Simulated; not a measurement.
# CsS2Ag5Se, a composed functional: a self-consistent calculation at fixed positions

Program: an electronic-structure code (development build), plane waves with its own PAW datasets. The cell is a crystal's, with a point defect. It was generated, and needn't be a real material.

## Input

Lengths are in Å, energies in eV and positions fractional. Keys for the starting density, mixing and convergence are left out.

```yaml
crystal:
  lattice:
    - [4.169135, -0.011871, -0.091197]
    - [-0.011871, 4.137649, 0.004396]
    - [-0.238981, 0.011521, 10.954399]
  atoms:
    - { symbol: Cs, position: [0.512278, 0.434375, 0.498072] }
    - { symbol: S, position: [0.5036, 0.458688, 0.004342] }
    - { symbol: Ag, position: [0.011538, 0.988998, 0.009351] }
    - { symbol: Ag, position: [0.985512, 0.500188, 0.197709] }
    - { symbol: Ag, position: [0.520588, 0.018317, 0.200295] }
    - { symbol: Ag, position: [0.054246, 0.509665, 0.812012] }
    - { symbol: Ag, position: [0.502043, 0.927214, 0.794459] }
    - { symbol: S, position: [0.946273, 0.017592, 0.301548] }
    - { symbol: Se, position: [0.963424, 0.98234, 0.68654] }
kpoints:
  mp_grid: { grid: [4, 4, 2], shift: [0.0, 0.0, 0.0] }
magnetization:
  spin_polarized: false
scf:
  occupations: { method: fermi_dirac, width: 0.1044 }
  lower_state_search: "off"
hamiltonian:
  pseudopotentials: { kind: paw }
  xc: { exchange: pbe, correlation: lyp }
basis:
  ecutwfc: 420
```

## Result

- Free energy: -50878.1604 eV per cell, -5653.1289 eV per atom (its zero depends on the PAW datasets)
- Energy extrapolated to zero smearing: -50878.1448 eV per cell
- Valence electrons: 132
- k-points at the start of the run: 20
- Spin: not polarised

Electrons near each atom are the smooth valence density's integral over a sphere (radii in Å: Cs 1.40, S 1.32, Ag 1.40, Se 1.40). The spheres may overlap, only waves up to 11 Å⁻¹ are summed, and the values aren't ionic charges.

| Atom | Electrons |
|---|---|
| Cs 1 | 6.72 |
| S 2 | 5.19 |
| Ag 3 | 17.97 |
| Ag 4 | 18.26 |
| Ag 5 | 18.44 |
| Ag 6 | 18.24 |
| Ag 7 | 18.32 |
| S 8 | 5.84 |
| Se 9 | 15.42 |

Long-wave Fourier components of the smooth valence density, as its integral over the cell times exp(-iG·r), in electrons:

| h k l | d, Å | Re | Im |
|---|---|---|---|
| 0 0 1 | 10.947 | 31.6 | 7.36 |
| 0 0 2 | 5.473 | -38.7 | -8.64 |
| 1 0 0 | 4.166 | 21.9 | 2.12 |
| 0 1 0 | 4.138 | 22.0 | 4.97 |
| 1 0 -1 | 3.951 | 5.06 | -9.61 |
| 0 1 1 | 3.873 | -3.45 | 9.47 |
| 0 1 -1 | 3.868 | 17.2 | -3.33 |
| 1 0 1 | 3.838 | 16.7 | 2.29 |
| 0 0 3 | 3.649 | -19.3 | -4.25 |
| 1 0 -2 | 3.387 | -7.10 | 3.82 |
| 0 1 2 | 3.304 | -7.54 | -16.8 |
| 0 1 -2 | 3.297 | -0.75 | 4.20 |
| 1 0 2 | 3.247 | 5.28 | -8.94 |
| 1 -1 0 | 2.944 | -17.5 | 6.74 |

This state isn't known to be the ground state.
